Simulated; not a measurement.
# Pd3Mn9N3, PBE: a self-consistent calculation at fixed positions

Program: an electronic-structure code (development build), plane waves with its own PAW datasets. The cell is a slab in vacuum. It was generated, and needn't be a real material.

## Input

Lengths are in Å, energies in eV and positions fractional. Keys for the starting density, mixing and convergence are left out.

```yaml
crystal:
  lattice:
    - [3.966255, 0.0, 0.0]
    - [0.018151, -3.960328, 0.0]
    - [0.0, 0.0, 23.722083]
  atoms:
    - { symbol: Pd, position: [0.045786, 0.969541, 0.117721] }
    - { symbol: Pd, position: [0.985286, 0.039589, 0.294511] }
    - { symbol: Pd, position: [0.035739, 0.966175, 0.448769] }
    - { symbol: Mn, position: [0.441105, 0.967914, 0.044041] }
    - { symbol: Mn, position: [0.501071, 0.001868, 0.205391] }
    - { symbol: Mn, position: [0.471297, 0.95643, 0.379391] }
    - { symbol: Mn, position: [0.057564, 0.443751, 0.039026] }
    - { symbol: Mn, position: [0.9878, 0.518564, 0.213469] }
    - { symbol: Mn, position: [0.04051, 0.490916, 0.377438] }
    - { symbol: Mn, position: [0.454419, 0.543766, 0.128599] }
    - { symbol: Mn, position: [0.478882, 0.43127, 0.294437] }
    - { symbol: Mn, position: [0.566475, 0.484895, 0.455095] }
    - { symbol: "N", position: [0.526694, 0.454009, 0.04415] }
    - { symbol: "N", position: [0.52496, 0.531443, 0.209537] }
    - { symbol: "N", position: [0.55069, 0.418661, 0.372024] }
kpoints:
  mp_grid: { grid: [5, 5, 1], shift: [0.5, 0.0, 0.0] }
magnetization:
  spin_polarized: false
scf:
  occupations: { method: fermi_dirac }
  lower_state_search: "off"
hamiltonian:
  pseudopotentials: { kind: paw }
  xc: pbe
basis:
  ecutwfc: 420
```

## Result

- Free energy: -57153.2792 eV per cell, -3810.2186 eV per atom (its zero depends on the PAW datasets)
- Energy extrapolated to zero smearing: -57152.7847 eV per cell
- Valence electrons: 204
- k-points at the start of the run: 13
- Spin: not polarised

Electrons near each atom are the smooth valence density's integral over a sphere (radii in Å: Pd 1.40, Mn 1.40, N 1.02). The spheres may overlap, only waves up to 11 Å⁻¹ are summed, and the values aren't ionic charges.

| Atom | Electrons |
|---|---|
| Pd 1 | 17.42 |
| Pd 2 | 17.33 |
| Pd 3 | 17.32 |
| Mn 4 | 14.83 |
| Mn 5 | 14.82 |
| Mn 6 | 15.02 |
| Mn 7 | 14.78 |
| Mn 8 | 14.83 |
| Mn 9 | 14.92 |
| Mn 10 | 14.93 |
| Mn 11 | 14.97 |
| Mn 12 | 14.39 |
| N 13 | 4.93 |
| N 14 | 5.11 |
| N 15 | 5.11 |

Long-wave Fourier components of the smooth valence density, as its integral over the cell times exp(-iG·r), in electrons:

| h k l | d, Å | Re | Im |
|---|---|---|---|
| 0 0 1 | 23.722 | 0.56 | -131 |
| 0 0 2 | 11.861 | 0.83 | 3.64 |
| 0 0 3 | 7.907 | 5.85 | -50.4 |
| 0 0 4 | 5.931 | -5.51 | 0.72 |
| 0 0 5 | 4.744 | 8.82 | -32.6 |
| 1 0 0 | 3.966 | -5.13 | -16.3 |
| 0 1 0 | 3.960 | -4.35 | -0.91 |
| 0 0 6 | 3.954 | -10.1 | -7.09 |
| 1 0 1 | 3.912 | -11.6 | -7.31 |
| 1 0 -1 | 3.912 | 4.76 | -15.1 |
| 0 1 1 | 3.906 | -2.80 | 4.83 |
| 0 1 -1 | 3.906 | 0.53 | -0.90 |
| 1 0 2 | 3.761 | -5.56 | -3.66 |
| 1 0 -2 | 3.761 | 8.41 | -9.94 |

This state isn't known to be the ground state.
